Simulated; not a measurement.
# Al3Y3Ge2Ni, r2SCAN: a self-consistent calculation at fixed positions

Program: an electronic-structure code (development build), plane waves with its own PAW datasets. The cell is a slab in vacuum. It was generated, and needn't be a real material.

## Input

Lengths are in Å, energies in eV and positions fractional. Keys for the starting density, mixing and convergence are left out.

```yaml
crystal:
  lattice:
    - [7.19338, 0.0, 0.0]
    - [0.406613, 8.411396, 0.0]
    - [0.0, 0.0, 20.06465557]
  atoms:
    - { symbol: Al, position: [0.013559, 0.070758, 0.52588744] }
    - { symbol: Al, position: [0.747252, 0.732186, 0.43608543] }
    - { symbol: Al, position: [0.206504, 0.882204, 0.47672565] }
    - { symbol: "Y", position: [0.032427, 0.474505, 0.50281659] }
    - { symbol: "Y", position: [0.400559, 0.313209, 0.46359466] }
    - { symbol: "Y", position: [0.589666, 0.755427, 0.5763695] }
    - { symbol: Ge, position: [0.666807, 0.147774, 0.54042236] }
    - { symbol: Ge, position: [0.345923, 0.639188, 0.4236305] }
    - { symbol: Ni, position: [0.994312, 0.775544, 0.56807828] }
kpoints:
  mp_grid: { grid: [3, 2, 1], shift: [0.0, 0.0, 0.0] }
magnetization:
  spin_polarized: true
scf:
  occupations: { method: gaussian, width: 0.0521 }
hamiltonian:
  pseudopotentials: { kind: paw }
  xc: r2scan
efield:
  axis: 3
  dipole_correction: true
basis:
  ecutwfc: 500
```

## Result

- Free energy: -27642.5649 eV per cell, -3071.3961 eV per atom (its zero depends on the PAW datasets)
- Energy extrapolated to zero smearing: -27642.5638 eV per cell
- Valence electrons: 88
- k-points at the start of the run: 4
- Spin: collinear
- Total spin moment of the cell: about 2.0 μB

Electrons near each atom are the smooth valence density's integral over a sphere (radii in Å: Al 1.40, Y 1.40, Ge 1.40, Ni 1.38). The spheres may overlap, only waves up to 11 Å⁻¹ are summed, and the values aren't ionic charges. The spin moments are the program's own, from other spheres that don't overlap.

| Atom | Electrons | Spin moment, μB |
|---|---|---|
| Al 1 | 2.01 | 0.02 |
| Al 2 | 1.65 | 0.20 |
| Al 3 | 2.04 | 0.03 |
| Y 4 | 8.76 | 0.27 |
| Y 5 | 8.81 | 0.23 |
| Y 6 | 8.66 | 0.23 |
| Ge 7 | 12.73 | -0.04 |
| Ge 8 | 12.82 | -0.03 |
| Ni 9 | 17.32 | -0.21 |

Long-wave Fourier components of the smooth valence density, as its integral over the cell times exp(-iG·r), in electrons:

| h k l | d, Å | Re | Im |
|---|---|---|---|
| 0 0 1 | 20.065 | -81.1 | 6.11 |
| 0 0 2 | 10.032 | 62.7 | -11.1 |
| 0 1 0 | 8.411 | -7.01 | 18.9 |
| 0 1 1 | 7.757 | 1.94 | -7.24 |
| 0 1 -1 | 7.757 | 10.9 | -23.4 |
| 1 0 0 | 7.185 | 0.06 | -1.30 |
| 1 0 1 | 6.764 | -11.3 | 8.50 |
| 1 0 -1 | 6.764 | 10.3 | -6.45 |
| 0 0 3 | 6.688 | -38.0 | 14.3 |
| 0 1 2 | 6.446 | 3.08 | -8.39 |
| 0 1 -2 | 6.446 | -12.8 | 20.3 |
| 1 0 2 | 5.841 | 20.8 | -13.6 |
| 1 0 -2 | 5.841 | -17.6 | 13.1 |
| 1 1 0 | 5.598 | 5.79 | 28.7 |

This state isn't known to be the ground state.
